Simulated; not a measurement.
# Tb, r2SCAN: a self-consistent calculation at fixed positions

Program: an electronic-structure code (development build), plane waves with its own PAW datasets. The cell is a known structure type with other elements put in, at an estimated volume. It was generated, and needn't be a real material.

## Input

Lengths are in Å, energies in eV and positions fractional. Keys for the starting density, mixing and convergence are left out.

```yaml
crystal:
  lattice:
    - [-2.232726, 2.232726, 2.232726]
    - [2.232726, -2.232726, 2.232726]
    - [2.232726, 2.232726, -2.232726]
  atoms:
    - { symbol: Tb, position: [0.0, 0.0, 0.0] }
kpoints:
  mp_grid: { grid: [6, 6, 6], shift: [0.0, 0.0, 0.0] }
magnetization:
  spin_polarized: false
scf:
  occupations: { method: fermi_dirac }
  lower_state_search: standard
hamiltonian:
  pseudopotentials: { kind: paw }
  xc: r2scan
basis:
  ecutwfc: 500
```

## Result

- Free energy: -9951.0837 eV per cell, -9951.0837 eV per atom (its zero depends on the PAW datasets)
- Energy extrapolated to zero smearing: -9950.9779 eV per cell
- Valence electrons: 19
- k-points at the start of the run: 112 (the crystal's symmetry wasn't imposed)
- Spin: not polarised

Electrons near each atom are the smooth valence density's integral over a sphere (radii in Å: Tb 1.40). The spheres may overlap, only waves up to 11 Å⁻¹ are summed, and the values aren't ionic charges.

| Atom | Electrons |
|---|---|
| Tb 1 | 16.66 |

Long-wave Fourier components of the smooth valence density, as its integral over the cell times exp(-iG·r), in electrons:

| h k l | d, Å | Re | Im |
|---|---|---|---|
| 0 0 1 | 3.158 | 12.0 | 0.00 |
| 0 1 0 | 3.158 | 12.0 | 0.00 |
| 0 1 -1 | 3.158 | 12.0 | 0.00 |
| 1 0 0 | 3.158 | 12.0 | 0.00 |
| 1 0 -1 | 3.158 | 12.0 | 0.00 |
| 1 -1 0 | 3.158 | 12.0 | 0.00 |
| 1 1 -1 | 2.233 | 9.02 | 0.00 |
| 1 -1 1 | 2.233 | 9.02 | 0.00 |
| 1 -1 -1 | 2.233 | 9.02 | 0.00 |
| 0 1 1 | 1.823 | 6.81 | 0.00 |
| 0 1 -2 | 1.823 | 6.81 | 0.00 |
| 0 2 -1 | 1.823 | 6.81 | 0.00 |
| 1 0 1 | 1.823 | 6.81 | 0.00 |
| 1 0 -2 | 1.823 | 6.81 | 0.00 |

This state isn't known to be the ground state.
